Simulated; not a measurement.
# Bi2Mn2O6, PBE with on-site exact exchange: a self-consistent calculation at fixed positions

Program: an electronic-structure code (development build), plane waves with its own PAW datasets. The cell is a known structure type with other elements put in, at an estimated volume. It was generated, and needn't be a real material.

## Input

Lengths are in Å, energies in eV and positions fractional. Keys for the starting density, mixing and convergence are left out.

```yaml
crystal:
  lattice:
    - [3.80836841, 3.80836841, 0.0]
    - [3.80836841, -3.80836841, 0.0]
    - [0.0, 0.0, 4.65609856]
  atoms:
    - { symbol: Bi, position: [0.0, 0.0, 0.0], spin: 0.0 }
    - { symbol: Bi, position: [0.5, 0.5, 0.0], spin: 0.0 }
    - { symbol: Mn, position: [0.0, 0.5, 0.5677], spin: 4.5 }
    - { symbol: Mn, position: [0.5, 0.0, 0.5677], spin: -4.5 }
    - { symbol: O, position: [0.0, 0.5, 0.2087], spin: 0.0 }
    - { symbol: O, position: [0.5, 0.0, 0.2087], spin: 0.0 }
    - { symbol: O, position: [0.25, 0.25, 0.6919], spin: 0.0 }
    - { symbol: O, position: [0.75, 0.75, 0.6919], spin: 0.0 }
    - { symbol: O, position: [0.25, 0.75, 0.6919], spin: 0.0 }
    - { symbol: O, position: [0.75, 0.25, 0.6919], spin: 0.0 }
kpoints:
  mp_grid: { grid: [4, 4, 4], shift: [0.5, 0.5, 0.0] }
magnetization:
  spin_polarized: true
scf:
  occupations: { method: gaussian, width: 0.1306 }
hamiltonian:
  pseudopotentials: { kind: paw }
  xc: pbe
  hubbard:
    projectors: all-electron-ortho-atomic
    sites: [{ species: Mn, l: d, exx: { coeff: 0.35 } }]
basis:
  ecutwfc: 420
```

## Result

- Free energy: -35975.8717 eV per cell, -3597.5872 eV per atom (its zero depends on the PAW datasets)
- Energy extrapolated to zero smearing: -35975.8717 eV per cell
- Valence electrons: 96
- k-points at the start of the run: 9
- Spin: collinear
- Total spin moment of the cell: about 0.0 μB

Electrons near each atom are the smooth valence density's integral over a sphere (radii in Å: Bi 1.40, Mn 1.40, O 0.95). The spheres may overlap, only waves up to 11 Å⁻¹ are summed, and the values aren't ionic charges. The spin moments are the program's own, from other spheres that don't overlap.

| Atom | Electrons | Spin moment, μB |
|---|---|---|
| Bi 1 | 12.54 | 0.00 |
| Bi 2 | 12.54 | 0.00 |
| Mn 3 | 15.47 | 2.94 |
| Mn 4 | 15.47 | -2.94 |
| O 5 | 5.73 | -0.02 |
| O 6 | 5.73 | 0.02 |
| O 7 | 5.72 | 0.00 |
| O 8 | 5.72 | 0.00 |
| O 9 | 5.72 | 0.00 |
| O 10 | 5.72 | 0.00 |

Long-wave Fourier components of the smooth valence density, as the integral over the cell of the density times exp(-iG·r), in electrons:

| h k l | d, Å | Re | Im |
|---|---|---|---|
| 0 0 1 | 4.656 | -5.63 | 19.9 |
| 1 1 0 | 3.808 | -13.9 | 0.00 |
| 1 -1 0 | 3.808 | -13.9 | 0.00 |
| 1 1 1 | 2.948 | 31.5 | 0.34 |
| 1 1 -1 | 2.948 | 31.5 | -0.34 |
| 1 -1 1 | 2.948 | 31.5 | 0.34 |
| 1 -1 -1 | 2.948 | 31.5 | -0.34 |
| 0 2 0 | 2.693 | 24.4 | 0.00 |
| 2 0 0 | 2.693 | 24.4 | 0.00 |
| 0 2 1 | 2.331 | 2.93 | -13.8 |
| 0 2 -1 | 2.331 | 2.93 | 13.8 |
| 2 0 1 | 2.331 | 2.93 | -13.8 |
| 2 0 -1 | 2.331 | 2.93 | 13.8 |
| 0 0 2 | 2.328 | 5.49 | -26.5 |

This state isn't known to be the ground state.
